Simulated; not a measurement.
# PrO, PBE: a self-consistent calculation at fixed positions

Program: an electronic-structure code (development build), plane waves with its own PAW datasets. The cell is a known structure type with other elements put in, then strained and with its atoms displaced. It was generated, and needn't be a real material.

## Input

Lengths are in Å, energies in eV and positions fractional. Keys for the starting density, mixing and convergence are left out.

```yaml
crystal:
  lattice:
    - [1.802852, 3.373955, -0.108958]
    - [-1.851997, 3.402329, 0.001219]
    - [-0.11769, -0.066445, 3.860467]
  atoms:
    - { symbol: Pr, position: [0.696626, 0.647924, 0.005439] }
    - { symbol: O, position: [0.958729, 0.022494, 0.501222] }
kpoints:
  mp_grid: { grid: [6, 6, 5], shift: [0.0, 0.0, 0.5] }
magnetization:
  spin_polarized: false
scf:
  occupations: { method: fermi_dirac }
  lower_state_search: "off"
hamiltonian:
  pseudopotentials: { kind: paw }
  xc: pbe
basis:
  ecutwfc: 420
```

## Result

- Free energy: -7502.5608 eV per cell, -3751.2804 eV per atom (its zero depends on the PAW datasets)
- Energy extrapolated to zero smearing: -7502.3051 eV per cell
- Valence electrons: 19
- k-points at the start of the run: 92
- Spin: not polarised

Electrons near each atom are the smooth valence density's integral over a sphere (radii in Å: Pr 1.40, O 0.95). The spheres may overlap, only waves up to 11 Å⁻¹ are summed, and the values aren't ionic charges.

| Atom | Electrons |
|---|---|
| Pr 1 | 10.30 |
| O 2 | 5.45 |

Long-wave Fourier components of the smooth valence density, as its integral over the cell times exp(-iG·r), in electrons:

| h k l | d, Å | Re | Im |
|---|---|---|---|
| 0 0 1 | 3.854 | 2.35 | -0.22 |
| 1 1 0 | 3.386 | 1.15 | -4.81 |
| 0 1 0 | 3.235 | 0.97 | 4.24 |
| 1 0 0 | 3.191 | 2.51 | 6.92 |
| 1 1 -1 | 2.587 | -6.40 | -4.32 |
| 1 0 -1 | 2.546 | -5.39 | 3.03 |
| 0 1 1 | 2.525 | -6.33 | 4.11 |
| 1 1 1 | 2.502 | -6.37 | -3.87 |
| 0 1 -1 | 2.433 | -6.24 | 3.63 |
| 1 0 1 | 2.378 | -4.69 | 2.74 |
| 1 2 0 | 1.934 | 5.02 | 0.04 |
| 0 0 2 | 1.927 | 5.06 | -0.19 |
| 2 1 0 | 1.906 | 4.62 | 0.44 |
| 1 -1 0 | 1.825 | 4.10 | 0.42 |

This state isn't known to be the ground state.
